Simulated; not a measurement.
# Au2Sr2Sb2, HSE06: a self-consistent calculation at fixed positions

Program: an electronic-structure code (development build), plane waves with its own PAW datasets. The cell is strained, with displaced atoms. It was generated, and needn't be a real material.

## Input

Lengths are in Å, energies in eV and positions fractional. Keys for the starting density, mixing and convergence are left out.

```yaml
crystal:
  lattice:
    - [2.320492, 4.120248, -0.073452]
    - [-2.425961, 4.181141, 0.000512]
    - [-0.137668, -0.078383, 8.983035]
  atoms:
    - { symbol: Au, position: [0.003923, 0.013254, 0.994124] }
    - { symbol: Au, position: [0.014668, 0.967943, 0.497172] }
    - { symbol: Sr, position: [0.349354, 0.337333, 0.245701] }
    - { symbol: Sr, position: [0.685092, 0.637236, 0.758021] }
    - { symbol: Sb, position: [0.309578, 0.338096, 0.75586] }
    - { symbol: Sb, position: [0.652214, 0.663639, 0.261267] }
kpoints:
  mp_grid: { grid: [3, 3, 1], shift: [0, 0, 0] }
magnetization:
  spin_polarized: false
scf:
  occupations: { method: gaussian, width: 0.2227 }
hamiltonian:
  pseudopotentials: { kind: paw }
  xc: hse06
basis:
  ecutwfc: 420
```

## Result

The hybrid ran on the mesh above. Its free energy and density were then corrected to a 5×4×2 mesh, by adding the change that a PBE run showed between the two meshes.

- Free energy: -46373.2567 eV per cell, -7728.8761 eV per atom (its zero depends on the PAW datasets)
- Valence electrons: 88
- k-points at the start of the run: 5
- Spin: not polarised

Electrons near each atom are the smooth valence density's integral over a sphere (radii in Å: Au 1.40, Sr 1.40, Sb 1.40). The spheres may overlap, only waves up to 11 Å⁻¹ are summed, and the values aren't ionic charges.

| Atom | Electrons |
|---|---|
| Au 1 | 17.68 |
| Au 2 | 17.65 |
| Sr 3 | 8.28 |
| Sr 4 | 8.30 |
| Sb 5 | 13.26 |
| Sb 6 | 13.25 |

Long-wave Fourier components of the smooth valence density, as the integral over the cell of the density times exp(-iG·r), in electrons:

| h k l | d, Å | Re | Im |
|---|---|---|---|
| 0 0 1 | 8.979 | 0.20 | 0.36 |
| 0 0 2 | 4.489 | -6.17 | 4.48 |
| 0 1 0 | 4.165 | 10.1 | 1.18 |
| 1 1 0 | 4.149 | 12.9 | -1.11 |
| 1 0 0 | 4.073 | 12.6 | -2.27 |
| 0 1 1 | 3.805 | 8.82 | -5.43 |
| 1 1 -1 | 3.793 | 7.26 | -0.04 |
| 1 0 -1 | 3.760 | -8.17 | -3.45 |
| 0 1 -1 | 3.752 | -8.51 | -4.21 |
| 1 1 1 | 3.741 | -7.49 | -4.26 |
| 1 0 1 | 3.660 | 8.38 | 3.63 |
| 0 1 2 | 3.082 | 37.6 | 1.96 |
| 1 1 -2 | 3.075 | 35.4 | 0.56 |
| 1 0 -2 | 3.072 | 38.0 | -1.11 |

This state isn't known to be the ground state.
